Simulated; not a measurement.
# HfF6Rb2, r2SCAN: a self-consistent calculation at fixed positions

Program: an electronic-structure code (development build), plane waves with its own PAW datasets. The cell matches entry 1534288 of the Crystallography Open Database, at 1.038 times its volume per atom.

## Input

Lengths are in Å, energies in eV and positions fractional. Keys for the starting density, mixing and convergence are left out.

```yaml
crystal:
  lattice:
    - [6.21135, 0.0, 0.0]
    - [-3.105675, 5.379187, 0.0]
    - [0.0, 0.0, 4.875717]
  atoms:
    - { symbol: Hf, position: [0.0, 0.0, 0.0] }
    - { symbol: F, position: [0.167, 0.833, 0.206] }
    - { symbol: F, position: [0.167, 0.334, 0.206] }
    - { symbol: F, position: [0.666, 0.833, 0.206] }
    - { symbol: F, position: [0.833, 0.167, 0.794] }
    - { symbol: F, position: [0.334, 0.167, 0.794] }
    - { symbol: F, position: [0.833, 0.666, 0.794] }
    - { symbol: Rb, position: [0.3333, 0.6667, 0.691] }
    - { symbol: Rb, position: [0.6667, 0.3333, 0.309] }
kpoints:
  mp_grid: { grid: [4, 4, 4], shift: [0.0, 0.0, 0.5] }
magnetization:
  spin_polarized: false
scf:
  occupations: { method: fermi_dirac }
  lower_state_search: "off"
hamiltonian:
  pseudopotentials: { kind: paw }
  xc: r2scan
total_charge: -2
basis:
  ecutwfc: 500
```

## Result

- Free energy: -27143.6756 eV per cell, -3015.9640 eV per atom (its zero depends on the PAW datasets)
- Energy extrapolated to zero smearing: -27143.5870 eV per cell
- Valence electrons: 88
- k-points at the start of the run: 20
- Spin: not polarised

Electrons near each atom are the smooth valence density's integral over a sphere (radii in Å: Hf 1.40, F 0.96, Rb 1.40). The spheres may overlap, only waves up to 11 Å⁻¹ are summed, and the values aren't ionic charges.

| Atom | Electrons |
|---|---|
| Hf 1 | 24.58 |
| F 2 | 6.78 |
| F 3 | 6.78 |
| F 4 | 6.78 |
| F 5 | 6.78 |
| F 6 | 6.78 |
| F 7 | 6.78 |
| Rb 8 | 7.51 |
| Rb 9 | 7.51 |

Long-wave Fourier components of the smooth valence density, as its integral over the cell times exp(-iG·r), in electrons:

| h k l | d, Å | Re | Im |
|---|---|---|---|
| 0 1 0 | 5.379 | 22.3 | 0.00 |
| 1 0 0 | 5.379 | 22.3 | 0.00 |
| 1 -1 0 | 5.379 | 22.3 | 0.00 |
| 0 0 1 | 4.876 | 27.6 | 0.00 |
| 0 1 1 | 3.613 | 24.4 | 0.00 |
| 0 1 -1 | 3.613 | 20.7 | 0.00 |
| 1 0 1 | 3.613 | 20.7 | 0.00 |
| 1 0 -1 | 3.613 | 24.4 | 0.00 |
| 1 -1 1 | 3.613 | 24.4 | 0.00 |
| 1 -1 -1 | 3.613 | 20.7 | 0.00 |
| 1 1 0 | 3.106 | 15.4 | 0.00 |
| 1 -2 0 | 3.106 | 15.4 | 0.00 |
| 2 -1 0 | 3.106 | 15.4 | 0.00 |
| 0 2 0 | 2.690 | -2.80 | 0.00 |

This state isn't known to be the ground state.
